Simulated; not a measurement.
# NLi3, PBE: a self-consistent calculation at fixed positions

Program: an electronic-structure code (development build), plane waves with its own PAW datasets. The cell is strained, with displaced atoms. It was generated, and needn't be a real material.

## Input

Lengths are in Å, energies in eV and positions fractional. Keys for the starting density, mixing and convergence are left out.

```yaml
crystal:
  lattice:
    - [1.805786, 3.164188, -0.015803]
    - [-1.912476, 3.225785, -0.032485]
    - [0.017659, -0.029513, 3.969996]
  atoms:
    - { symbol: "N", position: [0.999647, 0.016257, 0.003764] }
    - { symbol: Li, position: [0.999293, 0.011675, 0.497351] }
    - { symbol: Li, position: [0.325584, 0.334447, 0.020868] }
    - { symbol: Li, position: [0.655666, 0.659929, 0.013306] }
kpoints:
  mp_grid: { grid: [6, 6, 5], shift: [0.0, 0.0, 0.0] }
magnetization:
  spin_polarized: false
scf:
  occupations: { method: methfessel_paxton, width: 0.0512 }
  lower_state_search: "off"
hamiltonian:
  pseudopotentials: { kind: paw }
  xc: pbe
basis:
  ecutwfc: 420
```

## Result

- Free energy: -999.5132 eV per cell, -249.8783 eV per atom (its zero depends on the PAW datasets)
- Energy extrapolated to zero smearing: -999.5132 eV per cell
- Valence electrons: 14
- k-points at the start of the run: 92
- Spin: not polarised

Electrons near each atom are the smooth valence density's integral over a sphere (radii in Å: N 1.02, Li 1.40). The spheres may overlap, only waves up to 11 Å⁻¹ are summed, and the values aren't ionic charges.

| Atom | Electrons |
|---|---|
| N 1 | 4.72 |
| Li 2 | 3.17 |
| Li 3 | 3.22 |
| Li 4 | 3.22 |

Long-wave Fourier components of the smooth valence density, as the integral over the cell of the density times exp(-iG·r), in electrons:

| h k l | d, Å | Re | Im |
|---|---|---|---|
| 0 0 1 | 3.970 | 6.55 | -0.60 |
| 0 1 0 | 3.260 | 3.75 | -0.58 |
| 1 1 0 | 3.193 | 3.88 | -0.66 |
| 1 0 0 | 3.167 | 3.73 | -0.10 |
| 0 1 -1 | 2.538 | -0.50 | -0.29 |
| 1 1 -1 | 2.506 | -0.47 | -0.38 |
| 0 1 1 | 2.501 | -0.69 | -0.11 |
| 1 0 -1 | 2.476 | -0.51 | -0.18 |
| 1 0 1 | 2.476 | -0.66 | -0.02 |
| 1 1 1 | 2.470 | -0.42 | -0.23 |
| 0 0 2 | 1.985 | 6.32 | -0.70 |
| 1 2 0 | 1.874 | 5.93 | -0.29 |
| 1 -1 0 | 1.858 | 5.92 | 0.40 |
| 2 1 0 | 1.821 | 5.77 | 0.12 |

This state isn't known to be the ground state.
